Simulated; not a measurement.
# Ti2, r2SCAN: a self-consistent calculation at fixed positions

Program: an electronic-structure code (development build), plane waves with its own PAW datasets. The cell is a known structure type with other elements put in, at an estimated volume. It was generated, and needn't be a real material.

## Input

Lengths are in Å, energies in eV and positions fractional. Keys for the starting density, mixing and convergence are left out.

```yaml
crystal:
  lattice:
    - [0.0, 1.946386, 1.946386]
    - [1.946386, 0.0, 1.946386]
    - [3.892772, 3.892772, 0.0]
  atoms:
    - { symbol: Ti, position: [0.0, 0.0, 0.0], spin: 1.0 }
    - { symbol: Ti, position: [0.0, 0.0, 0.5], spin: 1.0 }
kpoints:
  mp_grid: { grid: [8, 8, 4], shift: [0.0, 0.0, 0.0] }
magnetization:
  spin_polarized: true
scf:
  occupations: { method: methfessel_paxton, width: 0.1216 }
hamiltonian:
  pseudopotentials: { kind: paw }
  xc: r2scan
basis:
  ecutwfc: 500
```

## Result

- Free energy: -5008.2479 eV per cell, -2504.1240 eV per atom (its zero depends on the PAW datasets)
- Energy extrapolated to zero smearing: -5008.2489 eV per cell
- Valence electrons: 24
- k-points at the start of the run: 132 (the crystal's symmetry wasn't imposed)
- Spin: collinear, with every site's spin moment under 0.01 μB

Electrons near each atom are the smooth valence density's integral over a sphere (radii in Å: Ti 1.40). The spheres may overlap, only waves up to 11 Å⁻¹ are summed, and the values aren't ionic charges.

| Atom | Electrons |
|---|---|
| Ti 1 | 11.26 |
| Ti 2 | 11.26 |

Long-wave Fourier components of the smooth valence density, as its integral over the cell times exp(-iG·r), in electrons:

| h k l | d, Å | Re | Im |
|---|---|---|---|
| 1 0 0 | 2.248 | 11.0 | 0.00 |
| 0 0 2 | 2.248 | 11.0 | 0.00 |
| 0 1 0 | 2.248 | 11.0 | 0.00 |
| 1 1 2 | 2.248 | 11.0 | 0.00 |
| 1 0 2 | 1.946 | 9.32 | 0.00 |
| 0 1 2 | 1.946 | 9.32 | 0.00 |
| 1 1 0 | 1.946 | 9.32 | 0.00 |
| 0 1 -2 | 1.376 | 5.00 | 0.00 |
| 1 0 -2 | 1.376 | 5.00 | 0.00 |
| 1 1 4 | 1.376 | 5.00 | 0.00 |
| 1 -1 0 | 1.376 | 5.00 | 0.00 |
| 2 1 2 | 1.376 | 5.00 | 0.00 |
| 1 2 2 | 1.376 | 5.00 | 0.00 |
| 1 0 4 | 1.174 | 2.95 | 0.00 |

This state isn't known to be the ground state.
